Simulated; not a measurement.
# P4Nb4Zr4, PBE: a self-consistent calculation at fixed positions

Program: an electronic-structure code (development build), plane waves with its own PAW datasets. The cell matches entry 1541205 of the Crystallography Open Database, at 1.021 times its volume per atom.

## Input

Lengths are in Å, energies in eV and positions fractional. Keys for the starting density, mixing and convergence are left out.

```yaml
crystal:
  lattice:
    - [6.934325, 0.0, 0.0]
    - [0.0, 3.595606, 0.0]
    - [0.0, 0.0, 8.395386]
  atoms:
    - { symbol: P, position: [0.2622, 0.25, 0.6426] }
    - { symbol: P, position: [0.2378, 0.75, 0.1426] }
    - { symbol: P, position: [0.7622, 0.25, 0.8574] }
    - { symbol: P, position: [0.7378, 0.75, 0.3574] }
    - { symbol: Nb, position: [0.13994, 0.25, 0.93965] }
    - { symbol: Nb, position: [0.36006, 0.75, 0.43965] }
    - { symbol: Nb, position: [0.63994, 0.25, 0.56035] }
    - { symbol: Nb, position: [0.86006, 0.75, 0.06035] }
    - { symbol: Zr, position: [0.0332, 0.25, 0.33141] }
    - { symbol: Zr, position: [0.4668, 0.75, 0.83141] }
    - { symbol: Zr, position: [0.5332, 0.25, 0.16859] }
    - { symbol: Zr, position: [0.9668, 0.75, 0.66859] }
kpoints:
  mp_grid: { grid: [3, 5, 2], shift: [0.0, 0.0, 0.0] }
magnetization:
  spin_polarized: false
scf:
  occupations: { method: fermi_dirac }
  lower_state_search: "off"
hamiltonian:
  pseudopotentials: { kind: paw }
  xc: pbe
basis:
  ecutwfc: 420
```

## Result

- Free energy: -37980.6312 eV per cell, -3165.0526 eV per atom (its zero depends on the PAW datasets)
- Energy extrapolated to zero smearing: -37980.5309 eV per cell
- Valence electrons: 120
- k-points at the start of the run: 12
- Spin: not polarised

Electrons near each atom are the smooth valence density's integral over a sphere (radii in Å: P 1.39, Nb 1.40, Zr 1.40). The spheres may overlap, only waves up to 11 Å⁻¹ are summed, and the values aren't ionic charges.

| Atom | Electrons |
|---|---|
| P 1 | 4.92 |
| P 2 | 4.92 |
| P 3 | 4.92 |
| P 4 | 4.92 |
| Nb 5 | 11.52 |
| Nb 6 | 11.52 |
| Nb 7 | 11.52 |
| Nb 8 | 11.52 |
| Zr 9 | 10.09 |
| Zr 10 | 10.09 |
| Zr 11 | 10.09 |
| Zr 12 | 10.09 |

Long-wave Fourier components of the smooth valence density, as its integral over the cell times exp(-iG·r), in electrons:

| h k l | d, Å | Re | Im |
|---|---|---|---|
| 1 0 1 | 5.346 | 7.44 | 0.00 |
| 1 0 -1 | 5.346 | 7.44 | 0.00 |
| 0 0 2 | 4.198 | 7.12 | 0.00 |
| 1 0 2 | 3.591 | 12.8 | 0.00 |
| 1 0 -2 | 3.591 | -12.8 | 0.00 |
| 2 0 0 | 3.467 | 10.2 | 0.00 |
| 0 1 1 | 3.305 | -5.13 | 0.00 |
| 0 1 -1 | 3.305 | 5.13 | 0.00 |
| 2 0 1 | 3.205 | 0.61 | 0.00 |
| 2 0 -1 | 3.205 | -0.61 | 0.00 |
| 1 1 1 | 2.984 | -12.6 | 0.00 |
| 1 1 -1 | 2.984 | -12.6 | 0.00 |
| 1 -1 1 | 2.984 | 12.6 | 0.00 |
| 1 -1 -1 | 2.984 | 12.6 | 0.00 |

This state isn't known to be the ground state.
